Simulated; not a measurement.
# Al2Ge2Na2, LDA with spin-orbit coupling: a self-consistent calculation at fixed positions

Program: an electronic-structure code (development build), plane waves with its own PAW datasets. The cell is a known structure type with other elements put in, at an estimated volume. It was generated, and needn't be a real material.

## Input

Lengths are in Å, energies in eV and positions fractional. Keys for the starting density, mixing and convergence are left out.

```yaml
crystal:
  lattice:
    - [4.241569, 0.0, 0.0]
    - [0.0, 4.241569, 0.0]
    - [0.0, 0.0, 7.569175]
  atoms:
    - { symbol: Al, position: [0.75, 0.25, 0.0] }
    - { symbol: Al, position: [0.25, 0.75, 0.0] }
    - { symbol: Ge, position: [0.25, 0.25, 0.223] }
    - { symbol: Ge, position: [0.75, 0.75, 0.777] }
    - { symbol: Na, position: [0.25, 0.25, 0.622] }
    - { symbol: Na, position: [0.75, 0.75, 0.378] }
kpoints:
  mp_grid: { grid: [4, 4, 3], shift: [0.5, 0.5, 0.0] }
magnetization:
  noncollinear: true
  spin_orbit: true
scf:
  occupations: { method: fermi_dirac }
hamiltonian:
  pseudopotentials: { kind: paw_fr }
  xc: lda
basis:
  ecutwfc: 420
```

## Result

- Free energy: -12391.7761 eV per cell, -2065.2960 eV per atom (its zero depends on the PAW datasets)
- Energy extrapolated to zero smearing: -12391.7692 eV per cell
- Valence electrons: 52
- k-points at the start of the run: 6
- Spin: spinor wavefunctions, with every site's spin moment under 0.01 μB

Electrons near each atom are the smooth valence density's integral over a sphere (radii in Å: Al 1.40, Ge 1.40, Na 1.40). The spheres may overlap, only waves up to 11 Å⁻¹ are summed, and the values aren't ionic charges.

| Atom | Electrons |
|---|---|
| Al 1 | 1.94 |
| Al 2 | 1.94 |
| Ge 3 | 12.93 |
| Ge 4 | 12.93 |
| Na 5 | 8.23 |
| Na 6 | 8.23 |

Long-wave Fourier components of the smooth valence density, as its integral over the cell times exp(-iG·r), in electrons:

| h k l | d, Å | Re | Im |
|---|---|---|---|
| 0 0 1 | 7.569 | -3.00 | 0.00 |
| 0 0 2 | 3.785 | -18.2 | 0.00 |
| 0 1 1 | 3.700 | -11.5 | 0.00 |
| 0 1 -1 | 3.700 | 11.5 | 0.00 |
| 1 0 1 | 3.700 | -11.5 | 0.00 |
| 1 0 -1 | 3.700 | 11.5 | 0.00 |
| 1 1 0 | 2.999 | -31.7 | 0.00 |
| 1 -1 0 | 2.999 | 31.7 | 0.00 |
| 0 1 2 | 2.824 | -19.2 | 0.00 |
| 0 1 -2 | 2.824 | 19.2 | 0.00 |
| 1 0 2 | 2.824 | -19.2 | 0.00 |
| 1 0 -2 | 2.824 | 19.2 | 0.00 |
| 1 1 1 | 2.788 | 6.82 | 0.00 |
| 1 1 -1 | 2.788 | 6.82 | 0.00 |

This state isn't known to be the ground state.
